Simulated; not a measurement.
# Br2Li2O4H8Hg, a composed functional: a self-consistent calculation at fixed positions

Program: an electronic-structure code (development build), plane waves with its own PAW datasets. The cell is a crystal's, with a point defect. It was generated, and needn't be a real material.

## Input

Lengths are in Å, energies in eV and positions fractional. Keys for the starting density, mixing and convergence are left out.

```yaml
crystal:
  lattice:
    - [5.614212, 0.006287, -0.003967]
    - [2.809703, 6.183856, -0.002753]
    - [0.938148, 2.881875, 6.077119]
  atoms:
    - { symbol: Br, position: [0.240061, 0.11884, 0.240483] }
    - { symbol: Br, position: [0.714478, 0.866376, 0.76966] }
    - { symbol: Li, position: [0.303747, 0.377811, 0.489058] }
    - { symbol: Li, position: [0.713315, 0.634974, 0.520019] }
    - { symbol: O, position: [0.010788, 0.71683, 0.292012] }
    - { symbol: O, position: [0.02721, 0.27755, 0.714324] }
    - { symbol: O, position: [0.615455, 0.480572, 0.266247] }
    - { symbol: O, position: [0.368378, 0.520159, 0.702784] }
    - { symbol: H, position: [0.001849, 0.860535, 0.332774] }
    - { symbol: H, position: [0.011323, 0.139127, 0.673949] }
    - { symbol: H, position: [0.800345, 0.378378, 0.326514] }
    - { symbol: H, position: [0.171404, 0.642581, 0.686621] }
    - { symbol: H, position: [0.585404, 0.63568, 0.10691] }
    - { symbol: H, position: [0.408765, 0.393747, 0.824553] }
    - { symbol: H, position: [0.993993, 0.784092, 0.131193] }
    - { symbol: H, position: [0.042824, 0.218342, 0.874915] }
    - { symbol: Hg, position: [0.521567, 0.482799, 0.003066] }
kpoints:
  mp_grid: { grid: [4, 3, 3], shift: [0.0, 0.5, 0.0] }
magnetization:
  spin_polarized: false
scf:
  occupations: { method: fermi_dirac }
  lower_state_search: "off"
hamiltonian:
  pseudopotentials: { kind: paw }
  xc: { exchange: b88, correlation: lda }
basis:
  ecutwfc: 420
```

## Result

- Free energy: -22472.0378 eV per cell, -1321.8846 eV per atom (its zero depends on the PAW datasets)
- Energy extrapolated to zero smearing: -22472.0347 eV per cell
- Valence electrons: 72
- k-points at the start of the run: 19
- Spin: not polarised

Electrons near each atom are the smooth valence density's integral over a sphere (radii in Å: Br 1.40, Li 1.40, O 0.95, H 0.66, Hg 1.40). The spheres may overlap, only waves up to 11 Å⁻¹ are summed, and the values aren't ionic charges.

| Atom | Electrons |
|---|---|
| Br 1 | 6.11 |
| Br 2 | 6.12 |
| Li 3 | 2.74 |
| Li 4 | 2.54 |
| O 5 | 5.91 |
| O 6 | 5.88 |
| O 7 | 6.03 |
| O 8 | 6.11 |
| H 9 | 0.76 |
| H 10 | 0.72 |
| H 11 | 0.98 |
| H 12 | 0.84 |
| H 13 | 0.88 |
| H 14 | 1.45 |
| H 15 | 1.01 |
| H 16 | 1.00 |
| Hg 17 | 19.15 |

Long-wave Fourier components of the smooth valence density, as its integral over the cell times exp(-iG·r), in electrons:

| h k l | d, Å | Re | Im |
|---|---|---|---|
| 0 0 1 | 6.078 | 9.46 | -0.15 |
| 0 1 0 | 5.585 | -26.8 | -1.24 |
| 0 1 1 | 5.431 | -7.83 | -1.83 |
| 1 0 0 | 5.101 | -13.5 | 0.25 |
| 1 1 0 | 4.848 | 14.5 | -1.07 |
| 1 1 1 | 4.564 | 13.8 | -4.85 |
| 1 0 -1 | 4.020 | -16.0 | 3.91 |
| 1 0 1 | 3.804 | -14.6 | 2.70 |
| 0 1 -1 | 3.443 | -12.7 | -1.65 |
| 0 1 2 | 3.336 | -13.4 | 1.22 |
| 1 2 1 | 3.315 | -10.4 | 0.84 |
| 1 1 -1 | 3.311 | 14.5 | 0.96 |
| 1 -1 -1 | 3.216 | 32.6 | -3.77 |
| 1 -1 0 | 3.187 | 26.0 | -2.36 |

This state isn't known to be the ground state.
